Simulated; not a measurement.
# Cu2Ga2S4, HSE06: a self-consistent calculation at fixed positions

Program: an electronic-structure code (development build), plane waves with its own PAW datasets. The cell is strained, with displaced atoms. It was generated, and needn't be a real material.

## Input

Lengths are in Å, energies in eV and positions fractional. Keys for the starting density, mixing and convergence are left out.

```yaml
crystal:
  lattice:
    - [0.120746, 5.380325, -0.05615]
    - [5.023144, 0.120746, -0.055044]
    - [2.625847, 2.805521, -5.510254]
  atoms:
    - { symbol: Cu, position: [0.001267, 0.993425, 0.006638] }
    - { symbol: Cu, position: [0.750352, 0.243813, 0.495919] }
    - { symbol: Ga, position: [0.478078, 0.500737, 0.004638] }
    - { symbol: Ga, position: [0.25091, 0.722919, 0.51104] }
    - { symbol: S, position: [0.394043, 0.388782, 0.740228] }
    - { symbol: S, position: [0.591942, 0.136818, 0.25253] }
    - { symbol: S, position: [0.885646, 0.859828, 0.738925] }
    - { symbol: S, position: [0.137195, 0.632064, 0.249686] }
kpoints:
  mp_grid: { grid: [2, 3, 2], shift: [0, 0, 0] }
magnetization:
  spin_polarized: false
scf:
  occupations: { method: cold, width: 0.0142 }
hamiltonian:
  pseudopotentials: { kind: paw }
  xc: hse06
basis:
  ecutwfc: 420
```

## Result

The hybrid ran on the mesh above. Its free energy and density were then corrected to a 4×4×4 mesh, by adding the change that a PBE run showed between the two meshes.

- Free energy: -24430.5391 eV per cell, -3053.8174 eV per atom (its zero depends on the PAW datasets)
- Valence electrons: 88
- k-points at the start of the run: 8
- Spin: not polarised

Electrons near each atom are the smooth valence density's integral over a sphere (radii in Å: Cu 1.40, Ga 1.40, S 1.32). The spheres may overlap, only waves up to 11 Å⁻¹ are summed, and the values aren't ionic charges.

| Atom | Electrons |
|---|---|
| Cu 1 | 18.63 |
| Cu 2 | 18.78 |
| Ga 3 | 12.49 |
| Ga 4 | 12.54 |
| S 5 | 5.61 |
| S 6 | 5.54 |
| S 7 | 5.53 |
| S 8 | 5.61 |

Long-wave Fourier components of the smooth valence density, as the integral over the cell of the density times exp(-iG·r), in electrons:

| h k l | d, Å | Re | Im |
|---|---|---|---|
| 0 0 1 | 5.453 | -0.67 | -0.74 |
| 1 0 1 | 4.860 | 6.25 | -7.50 |
| 1 0 0 | 4.784 | 5.20 | 3.70 |
| 0 1 1 | 4.594 | 5.36 | 5.97 |
| 0 1 0 | 4.524 | 4.26 | -4.99 |
| 1 1 1 | 3.756 | 0.03 | -0.87 |
| 1 -1 0 | 3.587 | 0.15 | 1.46 |
| 1 1 2 | 3.136 | 48.4 | -9.89 |
| 1 1 0 | 3.052 | 47.9 | 14.5 |
| 1 0 2 | 3.039 | 4.24 | 4.12 |
| 1 -1 -1 | 2.998 | 46.9 | -10.9 |
| 1 -1 1 | 2.995 | 46.4 | 7.71 |
| 1 0 -1 | 2.984 | 5.52 | -7.15 |
| 0 1 2 | 2.973 | 7.26 | -5.85 |

This state isn't known to be the ground state.
